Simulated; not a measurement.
# CaBrF3, PBE: a self-consistent calculation at fixed positions

Program: an electronic-structure code (development build), plane waves with its own PAW datasets. The system is an isolated atom, molecule or cluster in a periodic box.

## Input

Lengths are in Å, energies in eV and positions fractional. Keys for the starting density, mixing and convergence are left out.

```yaml
crystal:
  lattice:
    - [11.265787, 0.0, 0.0]
    - [0.0, 10.306242, 0.0]
    - [0.0, 0.0, 10.779846]
  atoms:
    - { symbol: Ca, position: [0.536092134, 0.488967609, 0.518163667] }
    - { symbol: Br, position: [0.328854288, 0.359471706, 0.527252818] }
    - { symbol: F, position: [0.53427029, 0.640528294, 0.656321394] }
    - { symbol: F, position: [0.552725394, 0.571289943, 0.343678606] }
    - { symbol: F, position: [0.671145712, 0.363834138, 0.555628273] }
kpoints:
  mp_grid: { grid: [1, 1, 1], shift: [0.0, 0.0, 0.0] }
magnetization:
  spin_polarized: false
scf:
  occupations: { method: fermi_dirac }
  lower_state_search: "off"
hamiltonian:
  pseudopotentials: { kind: paw }
  xc: pbe
basis:
  ecutwfc: 420
```

## Result

- Free energy: -7023.9682 eV per cell, -1404.7936 eV per atom (its zero depends on the PAW datasets)
- Energy extrapolated to zero smearing: -7023.6916 eV per cell
- Valence electrons: 38
- k-points at the start of the run: 1
- Spin: not polarised

Electrons near each atom are the smooth valence density's integral over a sphere (radii in Å: Ca 1.40, Br 1.40, F 0.96). The spheres may overlap, only waves up to 11 Å⁻¹ are summed, and the values aren't ionic charges.

| Atom | Electrons |
|---|---|
| Ca 1 | 8.80 |
| Br 2 | 5.80 |
| F 3 | 6.51 |
| F 4 | 6.54 |
| F 5 | 6.56 |

Long-wave Fourier components of the smooth valence density, as its integral over the cell times exp(-iG·r), in electrons:

| h k l | d, Å | Re | Im |
|---|---|---|---|
| 1 0 0 | 11.266 | -28.8 | 6.40 |
| 0 0 1 | 10.780 | -29.7 | 4.53 |
| 0 1 0 | 10.306 | -28.4 | -2.36 |
| 1 0 1 | 7.789 | 20.8 | -7.21 |
| 1 0 -1 | 7.789 | 22.3 | -1.75 |
| 1 1 0 | 7.604 | 21.0 | -8.33 |
| 1 -1 0 | 7.604 | 23.8 | -2.67 |
| 0 1 1 | 7.449 | 22.9 | 3.84 |
| 0 1 -1 | 7.449 | 21.5 | 7.04 |
| 1 1 1 | 6.214 | -15.7 | 4.86 |
| 1 1 -1 | 6.214 | -17.3 | 2.13 |
| 1 -1 1 | 6.214 | -18.1 | 4.26 |
| 1 -1 -1 | 6.214 | -16.9 | 4.68 |
| 2 0 0 | 5.633 | 11.8 | -11.4 |

This state isn't known to be the ground state.
